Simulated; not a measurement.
# Sr4S4, PBE: a self-consistent calculation at fixed positions

Program: an electronic-structure code (development build), plane waves with its own PAW datasets. The cell is strained, with displaced atoms. It was generated, and needn't be a real material.

## Input

Lengths are in Å, energies in eV and positions fractional. Keys for the starting density, mixing and convergence are left out.

```yaml
crystal:
  lattice:
    - [-3.066884, 0.011497, 3.076823]
    - [3.027429, -6.12384, 3.014373]
    - [3.018155, 6.137561, 3.051088]
  atoms:
    - { symbol: Sr, position: [0.01464, 0.017981, 0.034497] }
    - { symbol: Sr, position: [0.004864, 0.48359, 0.497315] }
    - { symbol: Sr, position: [0.543675, 0.006185, 0.505433] }
    - { symbol: Sr, position: [0.452047, 0.492852, 0.978627] }
    - { symbol: S, position: [0.972737, 0.215809, 0.759923] }
    - { symbol: S, position: [0.952482, 0.715186, 0.225178] }
    - { symbol: S, position: [0.441067, 0.258184, 0.289154] }
    - { symbol: S, position: [0.510597, 0.719815, 0.728729] }
kpoints:
  mp_grid: { grid: [4, 3, 3], shift: [0.5, 0.5, 0.5] }
magnetization:
  spin_polarized: false
scf:
  occupations: { method: fermi_dirac }
  lower_state_search: "off"
hamiltonian:
  pseudopotentials: { kind: paw }
  xc: pbe
basis:
  ecutwfc: 420
```

## Result

- Free energy: -17801.4733 eV per cell, -2225.1842 eV per atom (its zero depends on the PAW datasets)
- Energy extrapolated to zero smearing: -17801.4733 eV per cell
- Valence electrons: 64
- k-points at the start of the run: 18
- Spin: not polarised

Electrons near each atom are the smooth valence density's integral over a sphere (radii in Å: Sr 1.40, S 1.32). The spheres may overlap, only waves up to 11 Å⁻¹ are summed, and the values aren't ionic charges.

| Atom | Electrons |
|---|---|
| Sr 1 | 8.01 |
| Sr 2 | 8.09 |
| Sr 3 | 8.05 |
| Sr 4 | 8.03 |
| S 5 | 5.38 |
| S 6 | 5.33 |
| S 7 | 5.41 |
| S 8 | 5.32 |

Long-wave Fourier components of the smooth valence density, as the integral over the cell of the density times exp(-iG·r), in electrons:

| h k l | d, Å | Re | Im |
|---|---|---|---|
| 0 0 1 | 7.031 | -1.15 | -0.33 |
| 0 1 0 | 7.010 | -1.37 | -2.47 |
| 0 1 -1 | 6.131 | 0.06 | 1.79 |
| 1 0 0 | 4.344 | 0.55 | -0.24 |
| 0 1 1 | 4.282 | -0.22 | 0.11 |
| 1 0 1 | 3.705 | 0.97 | -5.47 |
| 1 -1 0 | 3.693 | 2.94 | 3.88 |
| 0 1 -2 | 3.693 | -3.64 | 2.33 |
| 1 1 0 | 3.692 | -1.35 | 1.76 |
| 1 0 -1 | 3.686 | 3.10 | -0.68 |
| 0 2 -1 | 3.684 | -1.02 | -1.51 |
| 1 -1 1 | 3.553 | 7.59 | -1.73 |
| 1 1 -1 | 3.536 | 8.93 | -4.61 |
| 0 0 2 | 3.516 | 8.14 | -0.94 |

This state isn't known to be the ground state.
